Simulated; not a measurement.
# TlS2Cr, PBE0: a self-consistent calculation at fixed positions

Program: an electronic-structure code (development build), plane waves with its own PAW datasets. The cell is strained, with displaced atoms. It was generated, and needn't be a real material.

## Input

Lengths are in Å, energies in eV and positions fractional. Keys for the starting density, mixing and convergence are left out.

```yaml
crystal:
  lattice:
    - [3.648724, -0.011786, 0.002916]
    - [-1.834569, 3.12895, -0.013665]
    - [-1.821743, 1.017798, 7.457014]
  atoms:
    - { symbol: Tl, position: [0.207059, 0.827174, 0.491998] }
    - { symbol: S, position: [0.402787, 0.62484, 0.184272] }
    - { symbol: Cr, position: [0.980779, 0.041577, 0.992478], spin: 3.0 }
    - { symbol: S, position: [0.602459, 0.397515, 0.818441] }
kpoints:
  mp_grid: { grid: [4, 4, 1], shift: [0, 0, 0] }
magnetization:
  spin_polarized: true
scf:
  occupations: { method: gaussian, width: 0.0948 }
hamiltonian:
  pseudopotentials: { kind: paw }
  xc: pbe0
basis:
  ecutwfc: 420
```

## Result

The hybrid ran on the mesh above. Its free energy and density were then corrected to a 6×6×3 mesh, by adding the change that a PBE run showed between the two meshes.

- Free energy: -16630.0048 eV per cell, -4157.5012 eV per atom (its zero depends on the PAW datasets)
- Valence electrons: 39
- k-points at the start of the run: 10
- Spin: collinear
- Total spin moment of the cell: about 3.0 μB

Electrons near each atom are the smooth valence density's integral over a sphere (radii in Å: Tl 1.40, S 1.32, Cr 1.40). The spheres may overlap, only waves up to 11 Å⁻¹ are summed, and the values aren't ionic charges. The spin moments are the program's own, from other spheres that don't overlap.

| Atom | Electrons | Spin moment, μB |
|---|---|---|
| Tl 1 | 11.17 | -0.01 |
| S 2 | 5.35 | -0.10 |
| Cr 3 | 13.10 | 2.88 |
| S 4 | 5.39 | -0.11 |

Long-wave Fourier components of the smooth valence density, as its integral over the cell times exp(-iG·r), in electrons:

| h k l | d, Å | Re | Im |
|---|---|---|---|
| 0 0 1 | 7.462 | 5.77 | -0.01 |
| 0 0 2 | 3.731 | 13.9 | 1.89 |
| 1 -1 -1 | 3.126 | 9.95 | 7.56 |
| 1 0 0 | 3.110 | 6.77 | -5.71 |
| 0 1 0 | 3.096 | 8.25 | 4.18 |
| 1 -1 0 | 3.045 | 4.82 | -1.30 |
| 1 0 -1 | 3.027 | 8.89 | 7.52 |
| 0 1 1 | 3.002 | 7.69 | -8.40 |
| 1 -1 -2 | 2.745 | -0.50 | -1.61 |
| 1 0 1 | 2.736 | 2.80 | 7.54 |
| 0 1 -1 | 2.736 | 1.12 | -7.83 |
| 1 -1 1 | 2.588 | 15.4 | 7.89 |
| 1 0 -2 | 2.575 | 13.0 | -5.50 |
| 0 1 2 | 2.552 | 14.0 | 3.61 |

This state isn't known to be the ground state. A hybrid can settle in a wrong state on a partly filled d or f shell, so these values are doubtful.
